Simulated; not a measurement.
# Li2RhCoO4, PBE with spin-orbit coupling: a self-consistent calculation at fixed positions

Program: an electronic-structure code (development build), plane waves with its own PAW datasets. The cell is a crystal's, with a point defect. It was generated, and needn't be a real material.

## Input

Lengths are in Å, energies in eV and positions fractional. Keys for the starting density, mixing and convergence are left out.

```yaml
crystal:
  lattice:
    - [4.286781, 2.653579, -0.039699]
    - [-1.401502, 2.606078, -0.272636]
    - [1.622718, 0.472595, 4.798246]
  atoms:
    - { symbol: Li, position: [0.007126, 0.018043, 0.003898] }
    - { symbol: Li, position: [0.501106, 0.508815, 0.991062] }
    - { symbol: Rh, position: [0.998214, 0.492719, 0.515197], spin: 1, spin_axis: [0.31898, 0.0929, 0.9432] }
    - { symbol: Co, position: [0.484022, 0.004878, 0.517626], spin: 3, spin_axis: [0.31898, 0.0929, 0.9432] }
    - { symbol: O, position: [0.263182, 0.511002, 0.70468] }
    - { symbol: O, position: [0.746398, 0.992036, 0.708333] }
    - { symbol: O, position: [0.249398, 0.00352, 0.278719] }
    - { symbol: O, position: [0.737976, 0.508548, 0.276702] }
kpoints:
  mp_grid: { grid: [4, 6, 4], shift: [0.0, 0.5, 0.5] }
magnetization:
  noncollinear: true
  spin_orbit: true
scf:
  occupations: { method: gaussian, width: 0.0261 }
hamiltonian:
  pseudopotentials: { kind: paw_fr }
  xc: pbe
basis:
  ecutwfc: 420
```

## Result

- Free energy: -14209.0657 eV per cell, -1776.1332 eV per atom (its zero depends on the PAW datasets)
- Energy extrapolated to zero smearing: -14209.0657 eV per cell
- Valence electrons: 64
- k-points at the start of the run: 96
- Spin: spinor wavefunctions, with every site's spin moment under 0.01 μB

Electrons near each atom are the smooth valence density's integral over a sphere (radii in Å: Li 1.40, Rh 1.40, Co 1.39, O 0.95). The spheres may overlap, only waves up to 11 Å⁻¹ are summed, and the values aren't ionic charges.

| Atom | Electrons |
|---|---|
| Li 1 | 3.29 |
| Li 2 | 3.38 |
| Rh 3 | 17.41 |
| Co 4 | 17.96 |
| O 5 | 5.83 |
| O 6 | 5.81 |
| O 7 | 5.77 |
| O 8 | 5.69 |

Long-wave Fourier components of the smooth valence density, as its integral over the cell times exp(-iG·r), in electrons:

| h k l | d, Å | Re | Im |
|---|---|---|---|
| 1 0 0 | 4.756 | -1.86 | -1.37 |
| 0 0 1 | 4.749 | -28.5 | 2.70 |
| 1 0 1 | 4.096 | 1.43 | 0.71 |
| 1 0 -1 | 2.918 | 1.93 | 1.85 |
| 0 1 0 | 2.915 | 1.96 | -0.30 |
| 0 1 -1 | 2.718 | -1.82 | 0.28 |
| 1 1 0 | 2.626 | -17.2 | -1.80 |
| 2 0 1 | 2.475 | -14.4 | -0.33 |
| 1 0 2 | 2.472 | -1.90 | -0.55 |
| 1 -1 1 | 2.443 | 8.19 | -1.86 |
| 2 0 0 | 2.378 | 7.78 | 2.08 |
| 0 0 2 | 2.375 | 8.86 | -5.26 |
| 1 -1 0 | 2.365 | -15.4 | -0.95 |
| 1 1 1 | 2.312 | 8.07 | -1.49 |

This state isn't known to be the ground state.
